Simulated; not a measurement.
# Ge2Pr2, PBE: a self-consistent calculation at fixed positions

Program: an electronic-structure code (development build), plane waves with its own PAW datasets. The cell matches entry 1538162 of the Crystallography Open Database, at 1.017 times its volume per atom.

## Input

Lengths are in Å, energies in eV and positions fractional. Keys for the starting density, mixing and convergence are left out.

```yaml
crystal:
  lattice:
    - [2.24980115, 5.58075394, 0.0]
    - [2.24980115, -5.58075394, 0.0]
    - [0.0, 0.0, -4.08725609]
  atoms:
    - { symbol: Ge, position: [0.0745, 0.9255, 0.75] }
    - { symbol: Ge, position: [0.9255, 0.0745, 0.25] }
    - { symbol: Pr, position: [0.359, 0.641, 0.75] }
    - { symbol: Pr, position: [0.641, 0.359, 0.25] }
kpoints:
  mp_grid: { grid: [4, 4, 5], shift: [0.0, 0.0, 0.0] }
magnetization:
  spin_polarized: true
scf:
  occupations: { method: fermi_dirac }
hamiltonian:
  pseudopotentials: { kind: paw }
  xc: pbe
basis:
  ecutwfc: 420
```

## Result

- Free energy: -22462.3054 eV per cell, -5615.5764 eV per atom (its zero depends on the PAW datasets)
- Energy extrapolated to zero smearing: -22462.1044 eV per cell
- Valence electrons: 54
- k-points at the start of the run: 42 (the crystal's symmetry wasn't imposed)
- Spin: collinear
- Total spin moment of the cell: about 5.5 μB

Electrons near each atom are the smooth valence density's integral over a sphere (radii in Å: Ge 1.40, Pr 1.40). The spheres may overlap, only waves up to 11 Å⁻¹ are summed, and the values aren't ionic charges. The spin moments are the program's own, from other spheres that don't overlap.

| Atom | Electrons | Spin moment, μB |
|---|---|---|
| Ge 1 | 13.04 | -0.01 |
| Ge 2 | 13.04 | -0.01 |
| Pr 3 | 10.48 | 2.31 |
| Pr 4 | 10.48 | 2.31 |

Long-wave Fourier components of the smooth valence density, as the integral over the cell of the density times exp(-iG·r), in electrons:

| h k l | d, Å | Re | Im |
|---|---|---|---|
| 1 -1 0 | 5.581 | 10.8 | 0.00 |
| 0 1 0 | 4.173 | 9.94 | 0.00 |
| 1 0 0 | 4.173 | 9.94 | 0.00 |
| 1 -1 1 | 3.297 | 4.11 | 0.00 |
| 1 -1 -1 | 3.297 | -4.11 | 0.00 |
| 0 1 1 | 2.920 | -17.0 | 0.00 |
| 0 1 -1 | 2.920 | 17.0 | 0.00 |
| 1 0 1 | 2.920 | 17.0 | 0.00 |
| 1 0 -1 | 2.920 | -17.0 | 0.00 |
| 1 -2 0 | 2.867 | 12.3 | 0.00 |
| 2 -1 0 | 2.867 | 12.3 | 0.00 |
| 2 -2 0 | 2.790 | -15.0 | 0.00 |
| 1 -2 1 | 2.347 | 19.6 | 0.00 |
| 1 -2 -1 | 2.347 | -19.6 | 0.00 |

This state isn't known to be the ground state. An open f shell has many self-consistent states, and a run often ends in a higher one.
